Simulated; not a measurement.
# K2La2Ti2O8, PBE: a self-consistent calculation at fixed positions

Program: an electronic-structure code (development build), plane waves with its own PAW datasets. The cell is strained, with displaced atoms. It was generated, and needn't be a real material.

## Input

Lengths are in Å, energies in eV and positions fractional. Keys for the starting density, mixing and convergence are left out.

```yaml
crystal:
  lattice:
    - [3.907338, -0.066282, 0.057758]
    - [-0.066282, 3.984605, -0.139649]
    - [0.202515, -0.489648, 13.50065]
  atoms:
    - { symbol: K, position: [0.278137, 0.283036, 0.593164] }
    - { symbol: K, position: [0.761207, 0.749442, 0.40552] }
    - { symbol: La, position: [0.227875, 0.24487, 0.896303] }
    - { symbol: La, position: [0.732503, 0.737701, 0.092526] }
    - { symbol: Ti, position: [0.726521, 0.726821, 0.744305] }
    - { symbol: Ti, position: [0.255554, 0.245141, 0.257293] }
    - { symbol: O, position: [0.723119, 0.263333, 0.76449] }
    - { symbol: O, position: [0.211994, 0.748518, 0.77148] }
    - { symbol: O, position: [0.264219, 0.749359, 0.222802] }
    - { symbol: O, position: [0.728479, 0.272927, 0.216782] }
    - { symbol: O, position: [0.293891, 0.252355, 0.393112] }
    - { symbol: O, position: [0.75213, 0.728667, 0.612724] }
    - { symbol: O, position: [0.25473, 0.247032, 0.063261] }
    - { symbol: O, position: [0.768234, 0.75798, 0.930119] }
kpoints:
  mp_grid: { grid: [5, 5, 2], shift: [0.0, 0.0, 0.0] }
magnetization:
  spin_polarized: false
scf:
  occupations: { method: fermi_dirac }
  lower_state_search: "off"
hamiltonian:
  pseudopotentials: { kind: paw }
  xc: pbe
basis:
  ecutwfc: 420
```

## Result

- Free energy: -25135.3884 eV per cell, -1795.3849 eV per atom (its zero depends on the PAW datasets)
- Energy extrapolated to zero smearing: -25135.3884 eV per cell
- Valence electrons: 112
- k-points at the start of the run: 26
- Spin: not polarised

Electrons near each atom are the smooth valence density's integral over a sphere (radii in Å: K 1.40, La 1.40, Ti 1.40, O 0.95). The spheres may overlap, only waves up to 11 Å⁻¹ are summed, and the values aren't ionic charges.

| Atom | Electrons |
|---|---|
| K 1 | 7.89 |
| K 2 | 7.88 |
| La 3 | 8.24 |
| La 4 | 8.26 |
| Ti 5 | 12.01 |
| Ti 6 | 11.61 |
| O 7 | 5.71 |
| O 8 | 5.72 |
| O 9 | 5.68 |
| O 10 | 5.70 |
| O 11 | 5.62 |
| O 12 | 5.66 |
| O 13 | 5.62 |
| O 14 | 5.65 |

Long-wave Fourier components of the smooth valence density, as its integral over the cell times exp(-iG·r), in electrons:

| h k l | d, Å | Re | Im |
|---|---|---|---|
| 0 0 1 | 13.471 | 6.77 | 1.08 |
| 0 0 2 | 6.736 | -21.3 | -0.84 |
| 0 0 3 | 4.490 | 0.45 | -1.58 |
| 0 1 0 | 3.975 | -4.24 | 0.07 |
| 1 0 0 | 3.905 | -3.76 | 0.23 |
| 0 1 -1 | 3.888 | 15.7 | 2.26 |
| 1 0 1 | 3.779 | -12.2 | 1.89 |
| 0 1 1 | 3.742 | -12.5 | -1.54 |
| 1 0 -1 | 3.722 | 16.2 | -1.65 |
| 0 1 -2 | 3.534 | -0.48 | -2.74 |
| 1 0 2 | 3.420 | 5.00 | 2.25 |
| 0 0 4 | 3.368 | 5.58 | 1.51 |
| 1 0 -2 | 3.338 | -1.13 | -2.19 |
| 0 1 2 | 3.323 | 3.17 | 2.35 |

This state isn't known to be the ground state.
